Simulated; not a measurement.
# Dy2Cl2O4H4, PBE: a self-consistent calculation at fixed positions

Program: an electronic-structure code (development build), plane waves with its own PAW datasets. The cell is a known structure type with other elements put in, then strained and with its atoms displaced. It was generated, and needn't be a real material.

## Input

Lengths are in Å, energies in eV and positions fractional. Keys for the starting density, mixing and convergence are left out.

```yaml
crystal:
  lattice:
    - [6.366608, 0.048154, -0.016599]
    - [0.027746, 3.658313, -0.00685]
    - [-1.850741, -0.025968, 6.469243]
  atoms:
    - { symbol: Dy, position: [0.282008, 0.248885, 0.113912] }
    - { symbol: Dy, position: [0.729789, 0.73541, 0.877599] }
    - { symbol: Cl, position: [0.226949, 0.752517, 0.42396] }
    - { symbol: Cl, position: [0.767419, 0.230097, 0.570067] }
    - { symbol: O, position: [0.087839, 0.735516, 0.906665] }
    - { symbol: O, position: [0.898215, 0.266873, 0.089017] }
    - { symbol: H, position: [0.130759, 0.756532, 0.771268] }
    - { symbol: H, position: [0.867865, 0.281634, 0.238812] }
    - { symbol: O, position: [0.543137, 0.765253, 0.162097] }
    - { symbol: O, position: [0.453452, 0.251646, 0.835098] }
    - { symbol: H, position: [0.649735, 0.746079, 0.301186] }
    - { symbol: H, position: [0.358757, 0.24502, 0.71044] }
kpoints:
  mp_grid: { grid: [3, 5, 3], shift: [0.0, 0.5, 0.0] }
magnetization:
  spin_polarized: false
scf:
  occupations: { method: fermi_dirac }
  lower_state_search: "off"
hamiltonian:
  pseudopotentials: { kind: paw }
  xc: pbe
basis:
  ecutwfc: 420
```

## Result

- Free energy: -25707.7987 eV per cell, -2142.3166 eV per atom (its zero depends on the PAW datasets)
- Energy extrapolated to zero smearing: -25706.9929 eV per cell
- Valence electrons: 82
- k-points at the start of the run: 23
- Spin: not polarised

Electrons near each atom are the smooth valence density's integral over a sphere (radii in Å: Dy 1.40, Cl 1.28, O 0.95, H 0.66). The spheres may overlap, only waves up to 11 Å⁻¹ are summed, and the values aren't ionic charges.

| Atom | Electrons |
|---|---|
| Dy 1 | 17.75 |
| Dy 2 | 17.79 |
| Cl 3 | 6.22 |
| Cl 4 | 6.24 |
| O 5 | 5.82 |
| O 6 | 5.76 |
| H 7 | 0.91 |
| H 8 | 0.80 |
| O 9 | 5.81 |
| O 10 | 5.92 |
| H 11 | 0.99 |
| H 12 | 1.29 |

Long-wave Fourier components of the smooth valence density, as its integral over the cell times exp(-iG·r), in electrons:

| h k l | d, Å | Re | Im |
|---|---|---|---|
| 0 0 1 | 6.464 | 30.1 | 0.67 |
| 1 0 0 | 6.116 | -5.57 | 0.55 |
| 1 0 -1 | 5.225 | 16.0 | -1.04 |
| 1 0 1 | 3.931 | -18.8 | 0.48 |
| 0 1 0 | 3.658 | -1.22 | -0.04 |
| 1 0 -2 | 3.255 | 20.4 | -2.25 |
| 0 0 2 | 3.232 | 4.56 | 0.47 |
| 0 1 -1 | 3.189 | 9.39 | 0.49 |
| 0 1 1 | 3.179 | -13.1 | -1.47 |
| 1 1 0 | 3.158 | -16.6 | 0.49 |
| 1 -1 0 | 3.121 | 14.5 | -2.26 |
| 2 0 -1 | 3.119 | -9.69 | 2.39 |
| 2 0 0 | 3.058 | -20.2 | 2.02 |
| 1 1 -1 | 3.017 | -12.8 | -0.16 |

This state isn't known to be the ground state.
